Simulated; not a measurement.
# Pb3Dy, r2SCAN: a self-consistent calculation at fixed positions

Program: an electronic-structure code (development build), plane waves with its own PAW datasets. The cell is a known structure type with other elements put in, at an estimated volume. It was generated, and needn't be a real material.

## Input

Lengths are in Å, energies in eV and positions fractional. Keys for the starting density, mixing and convergence are left out.

```yaml
crystal:
  lattice:
    - [4.89949, 0.0, 0.0]
    - [0.0, 4.89949, 0.0]
    - [0.0, 0.0, 4.968706]
  atoms:
    - { symbol: Pb, position: [0.5, 0.5, 0.0] }
    - { symbol: Pb, position: [0.0, 0.5, 0.5] }
    - { symbol: Pb, position: [0.5, 0.0, 0.5] }
    - { symbol: Dy, position: [0.0, 0.0, 0.0] }
kpoints:
  mp_grid: { grid: [4, 4, 4], shift: [0.5, 0.5, 0.5] }
magnetization:
  spin_polarized: false
scf:
  occupations: { method: fermi_dirac }
  lower_state_search: standard
hamiltonian:
  pseudopotentials: { kind: paw }
  xc: r2scan
basis:
  ecutwfc: 500
```

## Result

- Free energy: -46377.8990 eV per cell, -11594.4748 eV per atom (its zero depends on the PAW datasets)
- Energy extrapolated to zero smearing: -46377.7237 eV per cell
- Valence electrons: 62
- k-points at the start of the run: 32 (the crystal's symmetry wasn't imposed)
- Spin: not polarised

Electrons near each atom are the smooth valence density's integral over a sphere (radii in Å: Pb 1.40, Dy 1.40). The spheres may overlap, only waves up to 11 Å⁻¹ are summed, and the values aren't ionic charges.

| Atom | Electrons |
|---|---|
| Pb 1 | 12.03 |
| Pb 2 | 12.02 |
| Pb 3 | 12.03 |
| Dy 4 | 17.77 |

Long-wave Fourier components of the smooth valence density, as its integral over the cell times exp(-iG·r), in electrons:

| h k l | d, Å | Re | Im |
|---|---|---|---|
| 0 0 1 | 4.969 | 5.50 | 0.00 |
| 0 1 0 | 4.899 | 5.48 | 0.00 |
| 1 0 0 | 4.899 | 5.48 | 0.00 |
| 0 1 1 | 3.489 | 5.19 | 0.00 |
| 0 1 -1 | 3.489 | 5.19 | 0.00 |
| 1 0 1 | 3.489 | 5.19 | 0.00 |
| 1 0 -1 | 3.489 | 5.19 | 0.00 |
| 1 1 0 | 3.465 | 5.18 | 0.00 |
| 1 -1 0 | 3.465 | 5.18 | 0.00 |
| 1 1 1 | 2.842 | 33.3 | 0.00 |
| 1 1 -1 | 2.842 | 33.3 | 0.00 |
| 1 -1 1 | 2.842 | 33.3 | 0.00 |
| 1 -1 -1 | 2.842 | 33.3 | 0.00 |
| 0 0 2 | 2.484 | 28.8 | 0.00 |

This state isn't known to be the ground state.
